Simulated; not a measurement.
# Ti2In, a composed functional: a self-consistent calculation at fixed positions

Program: an electronic-structure code (development build), plane waves with its own PAW datasets. The cell is a known structure type with other elements put in, at an estimated volume. It was generated, and needn't be a real material.

## Input

Lengths are in Å, energies in eV and positions fractional. Keys for the starting density, mixing and convergence are left out.

```yaml
crystal:
  lattice:
    - [0.0, 2.931786, 0.0]
    - [2.931786, 0.0, 0.0]
    - [1.465893, 1.465893, -6.866416]
  atoms:
    - { symbol: Ti, position: [0.324, 0.324, 0.352] }
    - { symbol: Ti, position: [0.676, 0.676, 0.648] }
    - { symbol: In, position: [0.0, 0.0, 0.0] }
kpoints:
  mp_grid: { grid: [4, 4, 2], shift: [0, 0, 0] }
magnetization:
  spin_polarized: false
scf:
  occupations: { method: fermi_dirac, width: 0.0307 }
hamiltonian:
  pseudopotentials: { kind: paw }
  xc:
    exchange: pbe
    correlation: pbe
    exx: { coeff: 0.363, omega: 0.266 }
basis:
  ecutwfc: 420
```

## Result

The hybrid ran on the mesh above. Its free energy and density were then corrected to a 6×6×3 mesh, by adding the change that a PBE run showed between the two meshes.

- Free energy: -10601.3685 eV per cell, -3533.7895 eV per atom (its zero depends on the PAW datasets)
- Valence electrons: 37
- k-points at the start of the run: 14
- Spin: not polarised

Electrons near each atom are the smooth valence density's integral over a sphere (radii in Å: Ti 1.40, In 1.40). The spheres may overlap, only waves up to 11 Å⁻¹ are summed, and the values aren't ionic charges.

| Atom | Electrons |
|---|---|
| Ti 1 | 10.70 |
| Ti 2 | 10.70 |
| In 3 | 11.61 |

Long-wave Fourier components of the smooth valence density, as its integral over the cell times exp(-iG·r), in electrons:

| h k l | d, Å | Re | Im |
|---|---|---|---|
| 0 0 1 | 6.866 | -1.37 | 0.00 |
| 0 0 2 | 3.433 | 4.16 | 0.00 |
| 0 1 0 | 2.867 | 1.15 | 0.00 |
| 0 1 1 | 2.867 | 1.15 | 0.00 |
| 1 0 0 | 2.867 | 1.15 | 0.00 |
| 1 0 1 | 2.867 | 1.15 | 0.00 |
| 0 1 2 | 2.469 | 18.0 | 0.00 |
| 0 1 -1 | 2.469 | 18.0 | 0.00 |
| 1 0 2 | 2.469 | 18.0 | 0.00 |
| 1 0 -1 | 2.469 | 18.0 | 0.00 |
| 0 0 3 | 2.289 | 16.1 | 0.00 |
| 1 1 1 | 2.073 | 14.9 | 0.00 |
| 1 -1 0 | 2.073 | 14.9 | 0.00 |
| 0 1 3 | 2.004 | -2.20 | 0.00 |

This state isn't known to be the ground state.
